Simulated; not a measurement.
# Pt8Hg3Cs2, a composed functional: a self-consistent calculation at fixed positions

Program: an electronic-structure code (development build), plane waves with its own PAW datasets. The cell is a known structure type with other elements put in, at an estimated volume. It was generated, and needn't be a real material.

## Input

Lengths are in Å, energies in eV and positions fractional. Keys for the starting density, mixing and convergence are left out.

```yaml
crystal:
  lattice:
    - [6.220244, 0.0, 0.0]
    - [3.110122, -9.053856, 0.0]
    - [1.987176, 0.0, -6.097787]
  atoms:
    - { symbol: Pt, position: [0.72101, 0.38498, 0.0633] }
    - { symbol: Pt, position: [0.10599, 0.61502, 0.0633] }
    - { symbol: Hg, position: [0.31906, 0.38868, 0.2081] }
    - { symbol: Hg, position: [0.70774, 0.61132, 0.2081] }
    - { symbol: Hg, position: [0.6267, 0.0, 0.133] }
    - { symbol: Cs, position: [0.74582, 0.24876, 0.5707] }
    - { symbol: Cs, position: [0.99458, 0.75124, 0.5707] }
    - { symbol: Pt, position: [0.9798, 0.0, 0.9] }
    - { symbol: Pt, position: [0.5067, 0.0, 0.4971] }
    - { symbol: Pt, position: [0.31705, 0.1963, 0.012] }
    - { symbol: Pt, position: [0.51335, 0.8037, 0.012] }
    - { symbol: Pt, position: [0.16879, 0.38982, 0.5705] }
    - { symbol: Pt, position: [0.55861, 0.61018, 0.5705] }
kpoints:
  mp_grid: { grid: [3, 2, 3], shift: [0.5, 0.5, 0.0] }
magnetization:
  spin_polarized: false
scf:
  occupations: { method: gaussian, width: 0.1509 }
  lower_state_search: "off"
hamiltonian:
  pseudopotentials: { kind: paw }
  xc:
    exchange: { pbe: { weight: 1.0, kappa: 0.979, mu: 0.2787 } }
    correlation: lda
basis:
  ecutwfc: 420
```

## Result

- Free energy: -155303.2347 eV per cell, -11946.4027 eV per atom (its zero depends on the PAW datasets)
- Energy extrapolated to zero smearing: -155303.1785 eV per cell
- Valence electrons: 222
- k-points at the start of the run: 9
- Spin: not polarised

Electrons near each atom are the smooth valence density's integral over a sphere (radii in Å: Pt 1.40, Hg 1.40, Cs 1.40). The spheres may overlap, only waves up to 11 Å⁻¹ are summed, and the values aren't ionic charges.

| Atom | Electrons |
|---|---|
| Pt 1 | 17.06 |
| Pt 2 | 17.06 |
| Hg 3 | 19.48 |
| Hg 4 | 19.48 |
| Hg 5 | 19.46 |
| Cs 6 | 6.76 |
| Cs 7 | 6.76 |
| Pt 8 | 17.01 |
| Pt 9 | 17.05 |
| Pt 10 | 17.02 |
| Pt 11 | 17.02 |
| Pt 12 | 17.08 |
| Pt 13 | 17.08 |

Long-wave Fourier components of the smooth valence density, as its integral over the cell times exp(-iG·r), in electrons:

| h k l | d, Å | Re | Im |
|---|---|---|---|
| 0 1 0 | 9.054 | -16.3 | 0.00 |
| 0 0 1 | 6.098 | 37.9 | -33.3 |
| 1 0 0 | 5.622 | -37.0 | 7.36 |
| 1 1 0 | 5.622 | -37.0 | 7.36 |
| 0 1 1 | 5.058 | 11.6 | 18.8 |
| 0 1 -1 | 5.058 | 11.6 | -18.8 |
| 1 0 1 | 4.918 | 14.8 | 29.3 |
| 1 1 1 | 4.918 | 14.8 | 29.3 |
| 0 2 0 | 4.527 | 25.9 | 0.00 |
| 1 2 0 | 4.224 | 12.4 | 15.3 |
| 1 -1 0 | 4.224 | 12.4 | 15.3 |
| 1 2 1 | 3.900 | -3.18 | -8.79 |
| 1 -1 1 | 3.900 | -3.18 | -8.79 |
| 0 2 1 | 3.635 | -5.11 | -9.44 |

This state isn't known to be the ground state.
